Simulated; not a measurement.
# Pd2Al2Au2, PBE: a self-consistent calculation at fixed positions

Program: an electronic-structure code (development build), plane waves with its own PAW datasets. The cell is a known structure type with other elements put in, at an estimated volume. It was generated, and needn't be a real material.

## Input

Lengths are in Å, energies in eV and positions fractional. Keys for the starting density, mixing and convergence are left out.

```yaml
crystal:
  lattice:
    - [-2.068642, 3.385986, 3.523053]
    - [4.137283, 0.0, 0.0]
    - [2.068642, 3.385986, -3.523053]
  atoms:
    - { symbol: Pd, position: [0.5913, 0.5913, 0.4087] }
    - { symbol: Pd, position: [0.2201, 0.7201, 0.7799] }
    - { symbol: Al, position: [0.64643, 0.32323, 0.99997] }
    - { symbol: Al, position: [3.0e-05, 0.32323, 0.35357] }
    - { symbol: Au, position: [0.2028, 0.0, 0.2028] }
    - { symbol: Au, position: [0.7972, 0.0, 0.7972] }
kpoints:
  mp_grid: { grid: [4, 5, 4], shift: [0.0, 0.5, 0.0] }
magnetization:
  spin_polarized: false
scf:
  occupations: { method: fermi_dirac }
  lower_state_search: "off"
hamiltonian:
  pseudopotentials: { kind: paw }
  xc: pbe
basis:
  ecutwfc: 420
```

## Result

- Free energy: -41321.0000 eV per cell, -6886.8333 eV per atom (its zero depends on the PAW datasets)
- Energy extrapolated to zero smearing: -41320.9717 eV per cell
- Valence electrons: 80
- k-points at the start of the run: 27
- Spin: not polarised

Electrons near each atom are the smooth valence density's integral over a sphere (radii in Å: Pd 1.40, Al 1.40, Au 1.40). The spheres may overlap, only waves up to 11 Å⁻¹ are summed, and the values aren't ionic charges.

| Atom | Electrons |
|---|---|
| Pd 1 | 17.14 |
| Pd 2 | 17.14 |
| Al 3 | 2.53 |
| Al 4 | 2.53 |
| Au 5 | 18.10 |
| Au 6 | 18.10 |

Long-wave Fourier components of the smooth valence density, as its integral over the cell times exp(-iG·r), in electrons:

| h k l | d, Å | Re | Im |
|---|---|---|---|
| 1 0 0 | 4.883 | -0.13 | -5.38 |
| 0 0 1 | 4.883 | -0.13 | 5.38 |
| 1 -1 -1 | 3.568 | 12.4 | 18.4 |
| 0 1 0 | 3.568 | 12.4 | 18.4 |
| 0 1 1 | 3.530 | 6.93 | 0.00 |
| 1 -1 0 | 3.530 | 6.93 | 0.00 |
| 1 0 -1 | 3.523 | 18.6 | -15.3 |
| 1 0 1 | 3.386 | 3.20 | 0.00 |
| 2 -1 -1 | 2.494 | 18.8 | -5.43 |
| 1 -1 -2 | 2.494 | 18.8 | -5.43 |
| 0 1 -1 | 2.494 | 18.8 | -5.43 |
| 1 1 0 | 2.494 | 18.8 | -5.43 |
| 2 -1 0 | 2.456 | -25.5 | 14.8 |
| 0 1 2 | 2.456 | -25.5 | -14.8 |

This state isn't known to be the ground state.
